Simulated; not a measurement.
# BaTe2Cu2, PBE0: a self-consistent calculation at fixed positions

Program: an electronic-structure code (development build), plane waves with its own PAW datasets. The cell is a known structure type with other elements put in, then strained and with its atoms displaced. It was generated, and needn't be a real material.

## Input

Lengths are in Å, energies in eV and positions fractional. Keys for the starting density, mixing and convergence are left out.

```yaml
crystal:
  lattice:
    - [-0.008435, 4.210308, 0.048565]
    - [4.040213, -0.008435, -0.047397]
    - [2.093234, 2.021685, -6.998093]
  atoms:
    - { symbol: Ba, position: [0.997649, 0.003605, 0.992941] }
    - { symbol: Te, position: [0.329095, 0.372381, 0.303785] }
    - { symbol: Te, position: [0.615001, 0.631827, 0.744716] }
    - { symbol: Cu, position: [0.769323, 0.246137, 0.507988] }
    - { symbol: Cu, position: [0.239434, 0.70975, 0.527782] }
kpoints:
  mp_grid: { grid: [3, 3, 2], shift: [0, 0, 0] }
magnetization:
  spin_polarized: false
scf:
  occupations: { method: fermi_dirac }
hamiltonian:
  pseudopotentials: { kind: paw }
  xc: pbe0
basis:
  ecutwfc: 420
```

## Result

The hybrid ran on the mesh above. Its free energy and density were then corrected to a 5×5×3 mesh, by adding the change that a PBE run showed between the two meshes.

- Free energy: -33172.8451 eV per cell, -6634.5690 eV per atom (its zero depends on the PAW datasets)
- Valence electrons: 80
- k-points at the start of the run: 10
- Spin: not polarised

Electrons near each atom are the smooth valence density's integral over a sphere (radii in Å: Ba 1.40, Te 1.40, Cu 1.40). The spheres may overlap, only waves up to 11 Å⁻¹ are summed, and the values aren't ionic charges.

| Atom | Electrons |
|---|---|
| Ba 1 | 7.35 |
| Te 2 | 14.38 |
| Te 3 | 14.39 |
| Cu 4 | 18.67 |
| Cu 5 | 18.69 |

Long-wave Fourier components of the smooth valence density, as the integral over the cell of the density times exp(-iG·r), in electrons:

| h k l | d, Å | Re | Im |
|---|---|---|---|
| 0 0 1 | 6.996 | -33.1 | 5.16 |
| 1 0 0 | 4.057 | -6.15 | -2.59 |
| 1 0 1 | 4.006 | -11.2 | 0.09 |
| 0 1 1 | 3.905 | -6.64 | 2.40 |
| 0 1 0 | 3.858 | -14.3 | -0.41 |
| 0 0 2 | 3.498 | 15.3 | -0.45 |
| 1 0 -1 | 3.161 | 15.5 | 5.09 |
| 1 0 2 | 3.090 | 19.2 | -1.56 |
| 0 1 2 | 3.088 | 20.4 | -5.22 |
| 0 1 -1 | 3.020 | 24.1 | 3.27 |
| 1 -1 0 | 2.920 | -7.26 | 8.39 |
| 1 1 1 | 2.909 | -7.01 | 0.34 |
| 1 -1 -1 | 2.726 | 26.5 | -3.06 |
| 1 1 2 | 2.687 | 26.4 | -2.38 |

This state isn't known to be the ground state.
